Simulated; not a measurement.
# Ru3LuGa2, r2SCAN: a self-consistent calculation at fixed positions

Program: an electronic-structure code (development build), plane waves with its own PAW datasets. The cell is a known structure type with other elements put in, at an estimated volume. It was generated, and needn't be a real material.

## Input

Lengths are in Å, energies in eV and positions fractional. Keys for the starting density, mixing and convergence are left out.

```yaml
crystal:
  lattice:
    - [2.95245974, 5.11380831, 0.0]
    - [-2.95245974, 5.11380831, 0.0]
    - [0.0, 0.0, 3.27435848]
  atoms:
    - { symbol: Ru, position: [0.5, 0.5, 0.5] }
    - { symbol: Ru, position: [0.5, 0.0, 0.5] }
    - { symbol: Ru, position: [0.0, 0.5, 0.5] }
    - { symbol: Lu, position: [0.0, 0.0, 0.0] }
    - { symbol: Ga, position: [0.3333, 0.3334, 0.0] }
    - { symbol: Ga, position: [0.6666, 0.6667, 0.0] }
kpoints:
  mp_grid: { grid: [4, 4, 6], shift: [0.0, 0.0, 0.5] }
magnetization:
  spin_polarized: false
scf:
  occupations: { method: fermi_dirac }
  lower_state_search: "off"
hamiltonian:
  pseudopotentials: { kind: paw }
  xc: r2scan
basis:
  ecutwfc: 500
```

## Result

- Free energy: -39996.6628 eV per cell, -6666.1105 eV per atom (its zero depends on the PAW datasets)
- Energy extrapolated to zero smearing: -39996.5711 eV per cell
- Valence electrons: 99
- k-points at the start of the run: 21
- Spin: not polarised

Electrons near each atom are the smooth valence density's integral over a sphere (radii in Å: Ru 1.40, Lu 1.40, Ga 1.40). The spheres may overlap, only waves up to 11 Å⁻¹ are summed, and the values aren't ionic charges.

| Atom | Electrons |
|---|---|
| Ru 1 | 15.36 |
| Ru 2 | 15.36 |
| Ru 3 | 15.36 |
| Lu 4 | 22.65 |
| Ga 5 | 13.12 |
| Ga 6 | 13.12 |

Long-wave Fourier components of the smooth valence density, as its integral over the cell times exp(-iG·r), in electrons:

| h k l | d, Å | Re | Im |
|---|---|---|---|
| 0 1 0 | 5.114 | -3.22 | 0.00 |
| 1 0 0 | 5.114 | -3.22 | 0.00 |
| 1 1 0 | 5.114 | -3.21 | 0.00 |
| 0 0 1 | 3.274 | 5.71 | 0.00 |
| 1 -1 0 | 2.953 | 25.4 | 0.01 |
| 1 2 0 | 2.953 | 25.4 | -0.01 |
| 2 1 0 | 2.953 | 25.4 | 0.01 |
| 0 1 1 | 2.757 | 16.5 | 0.00 |
| 0 1 -1 | 2.757 | 16.5 | 0.00 |
| 1 0 1 | 2.757 | 16.5 | 0.00 |
| 1 0 -1 | 2.757 | 16.5 | 0.00 |
| 1 1 1 | 2.757 | 16.5 | 0.00 |
| 1 1 -1 | 2.757 | 16.5 | 0.00 |
| 0 2 0 | 2.557 | 31.6 | 0.01 |

This state isn't known to be the ground state.
